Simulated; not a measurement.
# Si4Mo4Pr2C, PBE: a self-consistent calculation at fixed positions

Program: an electronic-structure code (development build), plane waves with its own PAW datasets. The cell is a crystal's, with a point defect. It was generated, and needn't be a real material.

## Input

Lengths are in Å, energies in eV and positions fractional. Keys for the starting density, mixing and convergence are left out.

```yaml
crystal:
  lattice:
    - [8.599789, -0.007421, -0.011189]
    - [-0.00371, 4.2984, -0.002807]
    - [-0.007182, -0.003603, 5.517591]
  atoms:
    - { symbol: Si, position: [0.251575, 0.504109, 0.258057] }
    - { symbol: Si, position: [0.752459, 0.51112, 0.246285] }
    - { symbol: Si, position: [0.252032, 0.492457, 0.708981] }
    - { symbol: Si, position: [0.750405, 0.510916, 0.708484] }
    - { symbol: Mo, position: [0.985457, 0.506155, 0.024614] }
    - { symbol: Mo, position: [0.492099, 0.496915, 0.003359] }
    - { symbol: Mo, position: [0.252108, 0.009862, 0.995937] }
    - { symbol: Mo, position: [0.740553, 0.96166, 0.975822] }
    - { symbol: Pr, position: [0.000767, 0.978102, 0.492054] }
    - { symbol: Pr, position: [0.496787, 0.033733, 0.508003] }
    - { symbol: C, position: [0.977803, 0.008142, 0.009396] }
kpoints:
  mp_grid: { grid: [2, 4, 3], shift: [0.5, 0.0, 0.5] }
magnetization:
  spin_polarized: false
scf:
  occupations: { method: fermi_dirac }
  lower_state_search: "off"
hamiltonian:
  pseudopotentials: { kind: paw }
  xc: pbe
basis:
  ecutwfc: 420
```

## Result

- Free energy: -36489.9139 eV per cell, -3317.2649 eV per atom (its zero depends on the PAW datasets)
- Energy extrapolated to zero smearing: -36489.4639 eV per cell
- Valence electrons: 102
- k-points at the start of the run: 12
- Spin: not polarised

Electrons near each atom are the smooth valence density's integral over a sphere (radii in Å: Si 1.40, Mo 1.40, Pr 1.40, C 1.06). The spheres may overlap, only waves up to 11 Å⁻¹ are summed, and the values aren't ionic charges.

| Atom | Electrons |
|---|---|
| Si 1 | 3.61 |
| Si 2 | 3.71 |
| Si 3 | 3.44 |
| Si 4 | 3.51 |
| Mo 5 | 12.89 |
| Mo 6 | 12.55 |
| Mo 7 | 12.57 |
| Mo 8 | 12.83 |
| Pr 9 | 10.38 |
| Pr 10 | 10.35 |
| C 11 | 3.82 |

Long-wave Fourier components of the smooth valence density, as its integral over the cell times exp(-iG·r), in electrons:

| h k l | d, Å | Re | Im |
|---|---|---|---|
| 1 0 0 | 8.600 | 2.69 | 0.75 |
| 0 0 1 | 5.518 | 28.3 | -0.37 |
| 1 0 -1 | 4.649 | 3.37 | 3.83 |
| 1 0 1 | 4.638 | 1.01 | -1.51 |
| 2 0 0 | 4.300 | 10.7 | 3.28 |
| 0 1 0 | 4.298 | 10.4 | 1.53 |
| 1 -1 0 | 3.848 | 5.56 | -3.41 |
| 1 1 0 | 3.842 | -1.00 | 2.46 |
| 2 0 -1 | 3.396 | -10.4 | 5.31 |
| 0 1 -1 | 3.393 | -9.68 | -0.97 |
| 0 1 1 | 3.389 | -9.73 | 5.06 |
| 2 0 1 | 3.387 | -9.39 | -0.89 |
| 1 1 -1 | 3.156 | 0.47 | -2.04 |
| 1 -1 1 | 3.156 | 3.16 | 2.32 |

This state isn't known to be the ground state.
